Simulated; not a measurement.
# InBSe3, PBE: a self-consistent calculation at fixed positions

Program: an electronic-structure code (development build), plane waves with its own PAW datasets. The cell is a known structure type with other elements put in, at an estimated volume. It was generated, and needn't be a real material.

## Input

Lengths are in Å, energies in eV and positions fractional. Keys for the starting density, mixing and convergence are left out.

```yaml
crystal:
  lattice:
    - [3.235731, 5.604448, 0.0]
    - [-3.235731, 5.604448, 0.0]
    - [0.0, 0.0, 6.525688]
  atoms:
    - { symbol: In, position: [0.3333, 0.3334, 0.4999] }
    - { symbol: B, position: [0.0, 0.0, 0.3382] }
    - { symbol: Se, position: [0.0, 0.6601, 0.23403] }
    - { symbol: Se, position: [0.3399, 0.0, 0.23403] }
    - { symbol: Se, position: [0.6601, 0.3399, 0.23403] }
kpoints:
  mp_grid: { grid: [3, 3, 3], shift: [0.0, 0.0, 0.5] }
magnetization:
  spin_polarized: false
scf:
  occupations: { method: fermi_dirac, width: 0.0982 }
  lower_state_search: "off"
hamiltonian:
  pseudopotentials: { kind: paw }
  xc: pbe
basis:
  ecutwfc: 420
```

## Result

- Free energy: -22158.2716 eV per cell, -4431.6543 eV per atom (its zero depends on the PAW datasets)
- Energy extrapolated to zero smearing: -22158.1913 eV per cell
- Valence electrons: 64
- k-points at the start of the run: 14
- Spin: not polarised

Electrons near each atom are the smooth valence density's integral over a sphere (radii in Å: In 1.40, B 1.15, Se 1.40). The spheres may overlap, only waves up to 11 Å⁻¹ are summed, and the values aren't ionic charges.

| Atom | Electrons |
|---|---|
| In 1 | 11.30 |
| B 2 | 2.22 |
| Se 3 | 14.79 |
| Se 4 | 14.78 |
| Se 5 | 14.78 |

Long-wave Fourier components of the smooth valence density, as its integral over the cell times exp(-iG·r), in electrons:

| h k l | d, Å | Re | Im |
|---|---|---|---|
| 0 0 1 | 6.526 | -8.11 | -45.7 |
| 0 1 0 | 5.604 | -4.11 | -9.24 |
| 1 0 0 | 5.604 | -4.10 | -9.24 |
| 1 1 0 | 5.604 | -4.10 | 9.24 |
| 0 1 1 | 4.252 | 3.73 | 7.52 |
| 0 1 -1 | 4.252 | 3.78 | 8.87 |
| 1 0 1 | 4.252 | 3.72 | 7.53 |
| 1 0 -1 | 4.252 | 3.78 | 8.88 |
| 1 1 1 | 4.252 | 3.78 | -8.88 |
| 1 1 -1 | 4.252 | 3.72 | -7.53 |
| 0 0 2 | 3.263 | -26.1 | -5.32 |
| 1 -1 0 | 3.236 | -7.62 | -29.5 |
| 1 2 0 | 3.236 | -7.62 | -29.5 |
| 2 1 0 | 3.236 | -7.62 | 29.5 |

This state isn't known to be the ground state.
